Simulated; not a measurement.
# As2Hf, r2SCAN with spin-orbit coupling: a self-consistent calculation at fixed positions

Program: an electronic-structure code (development build), plane waves with its own PAW datasets. The cell is a known structure type with other elements put in, at an estimated volume. It was generated, and needn't be a real material.

## Input

Lengths are in Å, energies in eV and positions fractional. Keys for the starting density, mixing and convergence are left out.

```yaml
crystal:
  lattice:
    - [-2.161659, 2.161659, 2.710464]
    - [2.161659, -2.161659, 2.710464]
    - [2.161659, 2.161659, -2.710464]
  atoms:
    - { symbol: As, position: [0.75, 0.25, 0.5] }
    - { symbol: As, position: [0.25, 0.75, 0.5] }
    - { symbol: Hf, position: [0.0, 0.0, 0.0] }
kpoints:
  mp_grid: { grid: [5, 5, 6], shift: [0.0, 0.0, 0.5] }
magnetization:
  noncollinear: true
  spin_orbit: true
scf:
  occupations: { method: cold, width: 0.1214 }
hamiltonian:
  pseudopotentials: { kind: paw_fr }
  xc: r2scan
basis:
  ecutwfc: 500
```

## Result

- Free energy: -25430.0532 eV per cell, -8476.6844 eV per atom (its zero depends on the PAW datasets)
- Energy extrapolated to zero smearing: -25430.0525 eV per cell
- Valence electrons: 56
- k-points at the start of the run: 45
- Spin: spinor wavefunctions, with every site's spin moment under 0.01 μB

Electrons near each atom are the smooth valence density's integral over a sphere (radii in Å: As 1.40, Hf 1.40). The spheres may overlap, only waves up to 11 Å⁻¹ are summed, and the values aren't ionic charges.

| Atom | Electrons |
|---|---|
| As 1 | 14.64 |
| As 2 | 14.64 |
| Hf 3 | 24.63 |

Long-wave Fourier components of the smooth valence density, as the integral over the cell of the density times exp(-iG·r), in electrons:

| h k l | d, Å | Re | Im |
|---|---|---|---|
| 0 1 0 | 3.380 | 18.8 | 0.00 |
| 0 1 -1 | 3.380 | 18.8 | 0.00 |
| 1 0 0 | 3.380 | 18.8 | 0.00 |
| 1 0 -1 | 3.380 | 18.8 | 0.00 |
| 0 0 1 | 3.057 | -2.83 | 0.00 |
| 1 -1 0 | 3.057 | -2.81 | 0.00 |
| 1 1 -1 | 2.711 | -2.70 | 0.00 |
| 1 -1 1 | 2.162 | 28.7 | 0.00 |
| 1 -1 -1 | 2.162 | 28.7 | 0.00 |
| 0 2 -1 | 2.028 | 27.0 | 0.00 |
| 1 1 0 | 2.028 | 26.9 | 0.00 |
| 1 1 -2 | 2.028 | 26.9 | 0.00 |
| 2 0 -1 | 2.028 | 27.0 | 0.00 |
| 0 1 1 | 1.821 | 10.7 | 0.00 |

This state isn't known to be the ground state.
